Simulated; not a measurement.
# Tm2Ba2Te8, r2SCAN: a self-consistent calculation at fixed positions

Program: an electronic-structure code (development build), plane waves with its own PAW datasets. The cell is a known structure type with other elements put in, at an estimated volume. It was generated, and needn't be a real material.

## Input

Lengths are in Å, energies in eV and positions fractional. Keys for the starting density, mixing and convergence are left out.

```yaml
crystal:
  lattice:
    - [0.0, 6.2398002, 0.0]
    - [4.99339418, -3.11990059, 6.16436303]
    - [5.2645577, 3.11990059, -6.16436303]
  atoms:
    - { symbol: Tm, position: [0.36077, 0.49711, 0.77557] }
    - { symbol: Tm, position: [0.63923, 0.50289, 0.22443] }
    - { symbol: Ba, position: [0.1008, 0.89588, 0.69428] }
    - { symbol: Ba, position: [0.8992, 0.10412, 0.30572] }
    - { symbol: Te, position: [0.39203, 0.24126, 0.957] }
    - { symbol: Te, position: [0.10777, 0.75874, 0.043] }
    - { symbol: Te, position: [0.60797, 0.75874, 0.043] }
    - { symbol: Te, position: [0.89223, 0.24126, 0.957] }
    - { symbol: Te, position: [0.89963, 0.45328, 0.65402] }
    - { symbol: Te, position: [0.10037, 0.54672, 0.34598] }
    - { symbol: Te, position: [0.38736, 0.2226, 0.44788] }
    - { symbol: Te, position: [0.61264, 0.7774, 0.55212] }
kpoints:
  mp_grid: { grid: [3, 3, 3], shift: [0.0, 0.0, 0.5] }
magnetization:
  spin_polarized: false
scf:
  occupations: { method: fermi_dirac, width: 0.0102 }
  lower_state_search: standard
hamiltonian:
  pseudopotentials: { kind: paw }
  xc: r2scan
basis:
  ecutwfc: 500
```

## Result

- Free energy: -93746.1854 eV per cell, -7812.1821 eV per atom (its zero depends on the PAW datasets)
- Energy extrapolated to zero smearing: -93746.1787 eV per cell
- Valence electrons: 194
- k-points at the start of the run: 14 (the crystal's symmetry wasn't imposed)
- Spin: not polarised

Electrons near each atom are the smooth valence density's integral over a sphere (radii in Å: Tm 1.40, Ba 1.40, Te 1.40). The spheres may overlap, only waves up to 11 Å⁻¹ are summed, and the values aren't ionic charges.

| Atom | Electrons |
|---|---|
| Tm 1 | 20.79 |
| Tm 2 | 20.79 |
| Ba 3 | 7.37 |
| Ba 4 | 7.37 |
| Te 5 | 14.12 |
| Te 6 | 14.12 |
| Te 7 | 14.12 |
| Te 8 | 14.12 |
| Te 9 | 14.15 |
| Te 10 | 14.15 |
| Te 11 | 14.23 |
| Te 12 | 14.23 |

Long-wave Fourier components of the smooth valence density, as its integral over the cell times exp(-iG·r), in electrons:

| h k l | d, Å | Re | Im |
|---|---|---|---|
| 0 0 1 | 7.971 | 13.0 | 0.00 |
| 0 1 0 | 7.800 | -49.3 | 0.00 |
| 0 1 -1 | 6.164 | -1.88 | 0.00 |
| 1 -1 1 | 5.567 | -13.4 | 0.00 |
| 1 0 0 | 5.567 | -13.4 | 0.00 |
| 1 -1 0 | 5.331 | 18.4 | 0.00 |
| 1 0 1 | 5.331 | 18.4 | 0.00 |
| 0 1 1 | 5.128 | 7.76 | 0.00 |
| 1 -1 2 | 4.055 | -17.4 | 0.00 |
| 1 0 -1 | 4.055 | -17.4 | 0.00 |
| 1 -2 1 | 4.010 | 0.89 | 0.00 |
| 1 1 0 | 4.010 | 0.88 | 0.00 |
| 0 0 2 | 3.986 | 7.46 | 0.00 |
| 0 2 0 | 3.900 | -9.63 | 0.00 |

This state isn't known to be the ground state.
